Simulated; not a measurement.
# Zn2C2O6, r2SCAN: a self-consistent calculation at fixed positions

Program: an electronic-structure code (development build), plane waves with its own PAW datasets. The cell is a slab in vacuum. It was generated, and needn't be a real material.

## Input

Lengths are in Å, energies in eV and positions fractional. Keys for the starting density, mixing and convergence are left out.

```yaml
crystal:
  lattice:
    - [7.385773, 0.0, 0.0]
    - [1.371382, -5.579093, 0.0]
    - [0.0, 0.0, 11.234657]
  atoms:
    - { symbol: Zn, position: [0.437804, 0.553923, 0.183596] }
    - { symbol: Zn, position: [0.934003, 0.55761, 0.182286] }
    - { symbol: C, position: [0.684915, 0.042784, 0.172976] }
    - { symbol: C, position: [0.20357, 0.037052, 0.176809] }
    - { symbol: O, position: [0.316996, 0.432978, 0.024029] }
    - { symbol: O, position: [0.043694, 0.69968, 0.028823] }
    - { symbol: O, position: [0.682082, 0.076128, 0.060371] }
    - { symbol: O, position: [0.035475, 0.206532, 0.120865] }
    - { symbol: O, position: [0.32427, 0.933691, 0.125931] }
    - { symbol: O, position: [0.688101, 0.571871, 0.084219] }
kpoints:
  mp_grid: { grid: [3, 3, 1], shift: [0.5, 0.5, 0.0] }
magnetization:
  spin_polarized: false
scf:
  occupations: { method: fermi_dirac }
  lower_state_search: "off"
hamiltonian:
  pseudopotentials: { kind: paw }
  xc: r2scan
basis:
  ecutwfc: 500
```

## Result

- Free energy: -10544.2162 eV per cell, -1054.4216 eV per atom (its zero depends on the PAW datasets)
- Energy extrapolated to zero smearing: -10544.1177 eV per cell
- Valence electrons: 68
- k-points at the start of the run: 5
- Spin: not polarised

Electrons near each atom are the smooth valence density's integral over a sphere (radii in Å: Zn 1.40, C 1.06, O 0.95). The spheres may overlap, only waves up to 11 Å⁻¹ are summed, and the values aren't ionic charges.

| Atom | Electrons |
|---|---|
| Zn 1 | 10.83 |
| Zn 2 | 10.98 |
| C 3 | 4.00 |
| C 4 | 5.17 |
| O 5 | 5.21 |
| O 6 | 5.21 |
| O 7 | 5.70 |
| O 8 | 5.53 |
| O 9 | 6.10 |
| O 10 | 5.37 |

Long-wave Fourier components of the smooth valence density, as its integral over the cell times exp(-iG·r), in electrons:

| h k l | d, Å | Re | Im |
|---|---|---|---|
| 0 0 1 | 11.235 | 43.8 | -42.7 |
| 1 0 0 | 7.172 | 1.19 | -2.32 |
| 1 0 1 | 6.045 | 0.49 | -1.81 |
| 1 0 -1 | 6.045 | 1.78 | -1.36 |
| 0 0 2 | 5.617 | -0.14 | -44.1 |
| 0 1 0 | 5.579 | -13.7 | 5.28 |
| 1 1 0 | 5.023 | -0.54 | -0.14 |
| 0 1 1 | 4.997 | -3.42 | 11.8 |
| 0 1 -1 | 4.997 | -10.9 | -6.61 |
| 1 1 1 | 4.585 | -6.87 | 3.43 |
| 1 1 -1 | 4.585 | 6.01 | 2.83 |
| 1 0 2 | 4.422 | 0.80 | -0.63 |
| 1 0 -2 | 4.422 | 0.71 | 0.27 |
| 1 -1 0 | 3.969 | -0.58 | -0.31 |

This state isn't known to be the ground state.
